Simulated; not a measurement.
# O6CaBa2W, PBEsol: a self-consistent calculation at fixed positions

Program: an electronic-structure code (development build), plane waves with its own PAW datasets. The cell is strained, with displaced atoms. It was generated, and needn't be a real material.

## Input

Lengths are in Å, energies in eV and positions fractional. Keys for the starting density, mixing and convergence are left out.

```yaml
crystal:
  lattice:
    - [0.108098, 5.748924, -0.118879]
    - [5.858105, 0.108098, -0.117369]
    - [3.0662, 3.012678, -4.23058]
  atoms:
    - { symbol: O, position: [0.26996, 0.217461, 0.986424] }
    - { symbol: O, position: [0.212999, 0.734821, 0.007712] }
    - { symbol: O, position: [0.732346, 0.784973, 0.974065] }
    - { symbol: O, position: [0.810633, 0.284136, 0.988127] }
    - { symbol: Ca, position: [0.508781, 0.508274, 0.997023] }
    - { symbol: Ba, position: [0.753088, 0.24797, 0.496428] }
    - { symbol: Ba, position: [0.241875, 0.748668, 0.501718] }
    - { symbol: W, position: [0.006306, 0.99467, 0.989115] }
    - { symbol: O, position: [0.219696, 0.217792, 0.564791] }
    - { symbol: O, position: [0.781603, 0.770248, 0.436249] }
kpoints:
  mp_grid: { grid: [4, 4, 5], shift: [0.0, 0.0, 0.0] }
magnetization:
  spin_polarized: false
scf:
  occupations: { method: fermi_dirac }
  lower_state_search: "off"
hamiltonian:
  pseudopotentials: { kind: paw }
  xc: pbesol
basis:
  ecutwfc: 420
```

## Result

- Free energy: -27152.6733 eV per cell, -2715.2673 eV per atom (its zero depends on the PAW datasets)
- Energy extrapolated to zero smearing: -27152.6733 eV per cell
- Valence electrons: 80
- k-points at the start of the run: 42
- Spin: not polarised

Electrons near each atom are the smooth valence density's integral over a sphere (radii in Å: O 0.95, Ca 1.40, Ba 1.40, W 1.40). The spheres may overlap, only waves up to 11 Å⁻¹ are summed, and the values aren't ionic charges.

| Atom | Electrons |
|---|---|
| O 1 | 5.68 |
| O 2 | 5.77 |
| O 3 | 5.70 |
| O 4 | 5.72 |
| Ca 5 | 9.18 |
| Ba 6 | 7.42 |
| Ba 7 | 7.41 |
| W 8 | 13.80 |
| O 9 | 5.86 |
| O 10 | 5.77 |

Long-wave Fourier components of the smooth valence density, as the integral over the cell of the density times exp(-iG·r), in electrons:

| h k l | d, Å | Re | Im |
|---|---|---|---|
| 0 1 1 | 4.857 | 5.82 | 1.58 |
| 1 0 1 | 4.798 | 5.61 | 0.17 |
| 0 1 0 | 4.680 | 4.98 | 0.87 |
| 1 0 0 | 4.620 | 7.03 | -0.15 |
| 1 1 1 | 4.175 | 15.2 | -2.42 |
| 0 0 1 | 4.107 | 17.0 | 2.19 |
| 1 -1 0 | 4.027 | 15.6 | -1.04 |
| 1 1 2 | 3.015 | 11.2 | -2.47 |
| 0 2 1 | 2.926 | 11.0 | 1.30 |
| 1 -1 1 | 2.877 | 9.86 | 1.53 |
| 1 -1 -1 | 2.874 | 10.3 | -1.60 |
| 2 0 1 | 2.871 | 11.5 | -0.36 |
| 1 1 0 | 2.848 | 9.25 | -1.67 |
| 1 2 2 | 2.559 | -2.35 | 1.93 |

This state isn't known to be the ground state.
